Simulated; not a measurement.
# SiH4, LDA: a self-consistent calculation at fixed positions

Program: an electronic-structure code (development build), plane waves with its own PAW datasets. The system is an isolated atom, molecule or cluster in a periodic box.

## Input

Lengths are in Å, energies in eV and positions fractional. Keys for the starting density, mixing and convergence are left out.

```yaml
crystal:
  lattice:
    - [11.523328, 0.0, 0.0]
    - [0.0, 11.306425, 0.0]
    - [0.0, 0.0, 11.314663]
  atoms:
    - { symbol: Si, position: [0.508781557, 0.529836563, 0.479203074] }
    - { symbol: H, position: [0.519865147, 0.530868017, 0.592507908] }
    - { symbol: H, position: [0.513034565, 0.40778902, 0.439784751] }
    - { symbol: H, position: [0.40011322, 0.59221098, 0.450864806] }
    - { symbol: H, position: [0.59988678, 0.586359671, 0.407492092] }
kpoints:
  mp_grid: { grid: [1, 1, 1], shift: [0.0, 0.0, 0.0] }
magnetization:
  spin_polarized: false
scf:
  occupations: { method: fermi_dirac }
  lower_state_search: "off"
hamiltonian:
  pseudopotentials: { kind: paw }
  xc: lda
basis:
  ecutwfc: 420
```

## Result

- Free energy: -669.8920 eV per cell, -133.9784 eV per atom (its zero depends on the PAW datasets)
- Energy extrapolated to zero smearing: -669.8920 eV per cell
- Valence electrons: 8
- k-points at the start of the run: 1
- Spin: not polarised

Electrons near each atom are the smooth valence density's integral over a sphere (radii in Å: Si 1.40, H 0.66). The spheres may overlap, only waves up to 11 Å⁻¹ are summed, and the values aren't ionic charges.

| Atom | Electrons |
|---|---|
| Si 1 | 4.30 |
| H 2 | 0.83 |
| H 3 | 0.72 |
| H 4 | 0.71 |
| H 5 | 0.71 |

Long-wave Fourier components of the smooth valence density, as its integral over the cell times exp(-iG·r), in electrons:

| h k l | d, Å | Re | Im |
|---|---|---|---|
| 1 0 0 | 11.523 | -7.17 | 0.40 |
| 0 0 1 | 11.315 | -7.07 | -1.16 |
| 0 1 0 | 11.306 | -7.00 | 1.37 |
| 1 0 1 | 8.073 | 6.46 | 0.66 |
| 1 0 -1 | 8.073 | 6.22 | -1.22 |
| 1 1 0 | 8.070 | 6.29 | -1.46 |
| 1 -1 0 | 8.070 | 6.28 | 0.72 |
| 0 1 1 | 7.998 | 6.40 | -0.28 |
| 0 1 -1 | 7.998 | 5.97 | -2.10 |
| 1 1 1 | 6.570 | -5.83 | 0.53 |
| 1 1 -1 | 6.570 | -5.37 | 1.90 |
| 1 -1 1 | 6.570 | -5.50 | -1.45 |
| 1 -1 -1 | 6.570 | -5.56 | 0.09 |
| 2 0 0 | 5.762 | 5.12 | -0.68 |

This state isn't known to be the ground state.
